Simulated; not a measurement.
# Pa, PBE: a self-consistent calculation at fixed positions

Program: an electronic-structure code (development build), plane waves with its own PAW datasets. The cell matches entry 2310022 of the Crystallography Open Database, at 1.001 times its volume per atom.

## Input

Lengths are in Å, energies in eV and positions fractional. Keys for the starting density, mixing and convergence are left out.

```yaml
crystal:
  lattice:
    - [-1.962992, 1.962992, 1.619406]
    - [1.962992, -1.962992, 1.619406]
    - [1.962992, 1.962992, -1.619406]
  atoms:
    - { symbol: Pa, position: [0.0, 0.0, 0.0] }
kpoints:
  mp_grid: { grid: [7, 7, 6], shift: [0.5, 0.5, 0.5] }
magnetization:
  spin_polarized: false
scf:
  occupations: { method: fermi_dirac }
  lower_state_search: "off"
hamiltonian:
  pseudopotentials: { kind: paw }
  xc: pbe
basis:
  ecutwfc: 420
```

## Result

- Free energy: -13647.8163 eV per cell, -13647.8163 eV per atom (its zero depends on the PAW datasets)
- Energy extrapolated to zero smearing: -13647.7699 eV per cell
- Valence electrons: 13
- k-points at the start of the run: 84
- Spin: not polarised

Electrons near each atom are the smooth valence density's integral over a sphere (radii in Å: Pa 1.40). The spheres may overlap, only waves up to 11 Å⁻¹ are summed, and the values aren't ionic charges.

| Atom | Electrons |
|---|---|
| Pa 1 | 10.02 |

Long-wave Fourier components of the smooth valence density, as its integral over the cell times exp(-iG·r), in electrons:

| h k l | d, Å | Re | Im |
|---|---|---|---|
| 1 -1 0 | 2.776 | 3.98 | 0.00 |
| 0 0 1 | 2.776 | 4.01 | 0.00 |
| 0 1 0 | 2.498 | 3.11 | 0.00 |
| 0 1 -1 | 2.498 | 3.11 | 0.00 |
| 1 0 0 | 2.498 | 3.11 | 0.00 |
| 1 0 -1 | 2.498 | 3.11 | 0.00 |
| 1 -1 -1 | 1.963 | 1.48 | 0.00 |
| 1 -1 1 | 1.963 | 1.48 | 0.00 |
| 1 1 -1 | 1.619 | 0.57 | 0.00 |
| 1 -2 0 | 1.544 | 0.35 | 0.00 |
| 0 1 1 | 1.544 | 0.35 | 0.00 |
| 0 1 -2 | 1.544 | 0.35 | 0.00 |
| 1 0 1 | 1.544 | 0.35 | 0.00 |
| 1 0 -2 | 1.544 | 0.35 | 0.00 |

This state isn't known to be the ground state.
